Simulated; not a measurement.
# Tl8RbCr4, r2SCAN: a self-consistent calculation at fixed positions

Program: an electronic-structure code (development build), plane waves with its own PAW datasets. The cell is a known structure type with other elements put in, at an estimated volume. It was generated, and needn't be a real material.

## Input

Lengths are in Å, energies in eV and positions fractional. Keys for the starting density, mixing and convergence are left out.

```yaml
crystal:
  lattice:
    - [0.0, 3.841482, 0.0]
    - [0.058065, -1.920741, 9.044945]
    - [9.10301, -1.920741, 0.0]
  atoms:
    - { symbol: Tl, position: [0.162, 0.623, 0.701] }
    - { symbol: Tl, position: [0.838, 0.377, 0.299] }
    - { symbol: Tl, position: [0.153, 0.358, 0.948] }
    - { symbol: Tl, position: [0.847, 0.642, 0.052] }
    - { symbol: Rb, position: [0.5, 0.0, 0.0] }
    - { symbol: Tl, position: [0.54, 0.701, 0.379] }
    - { symbol: Tl, position: [0.46, 0.299, 0.621] }
    - { symbol: Cr, position: [0.163, 0.816, 0.51] }
    - { symbol: Cr, position: [0.837, 0.184, 0.49] }
    - { symbol: Tl, position: [0.205, 0.051, 0.359] }
    - { symbol: Tl, position: [0.795, 0.949, 0.641] }
    - { symbol: Cr, position: [0.347, 0.511, 0.183] }
    - { symbol: Cr, position: [0.653, 0.489, 0.817] }
kpoints:
  mp_grid: { grid: [5, 2, 2], shift: [0.5, 0.0, 0.5] }
magnetization:
  spin_polarized: false
scf:
  occupations: { method: fermi_dirac }
  lower_state_search: "off"
hamiltonian:
  pseudopotentials: { kind: paw }
  xc: r2scan
basis:
  ecutwfc: 500
```

## Result

- Free energy: -108460.5061 eV per cell, -8343.1159 eV per atom (its zero depends on the PAW datasets)
- Energy extrapolated to zero smearing: -108460.1669 eV per cell
- Valence electrons: 169
- k-points at the start of the run: 10
- Spin: not polarised

Electrons near each atom are the smooth valence density's integral over a sphere (radii in Å: Tl 1.40, Rb 1.40, Cr 1.40). The spheres may overlap, only waves up to 11 Å⁻¹ are summed, and the values aren't ionic charges.

| Atom | Electrons |
|---|---|
| Tl 1 | 11.59 |
| Tl 2 | 11.59 |
| Tl 3 | 11.54 |
| Tl 4 | 11.54 |
| Rb 5 | 7.46 |
| Tl 6 | 11.59 |
| Tl 7 | 11.59 |
| Cr 8 | 13.75 |
| Cr 9 | 13.75 |
| Tl 10 | 11.54 |
| Tl 11 | 11.54 |
| Cr 12 | 13.72 |
| Cr 13 | 13.72 |

Long-wave Fourier components of the smooth valence density, as its integral over the cell times exp(-iG·r), in electrons:

| h k l | d, Å | Re | Im |
|---|---|---|---|
| 0 0 1 | 9.103 | -24.8 | 0.00 |
| 0 1 0 | 9.045 | -24.6 | 0.00 |
| 0 1 1 | 6.437 | -30.1 | 0.00 |
| 0 1 -1 | 6.396 | -30.3 | 0.00 |
| 0 0 2 | 4.551 | 10.1 | 0.00 |
| 0 2 0 | 4.522 | 9.26 | 0.00 |
| 0 1 2 | 4.076 | 35.0 | 0.00 |
| 0 2 1 | 4.061 | 19.3 | 0.00 |
| 0 1 -2 | 4.055 | 19.0 | 0.00 |
| 0 2 -1 | 4.040 | 35.0 | 0.00 |
| 1 -1 -1 | 3.681 | 0.49 | 0.00 |
| 1 0 0 | 3.681 | 0.50 | 0.00 |
| 1 0 -1 | 3.679 | 0.33 | 0.00 |
| 1 -1 0 | 3.679 | 0.33 | 0.00 |

This state isn't known to be the ground state.
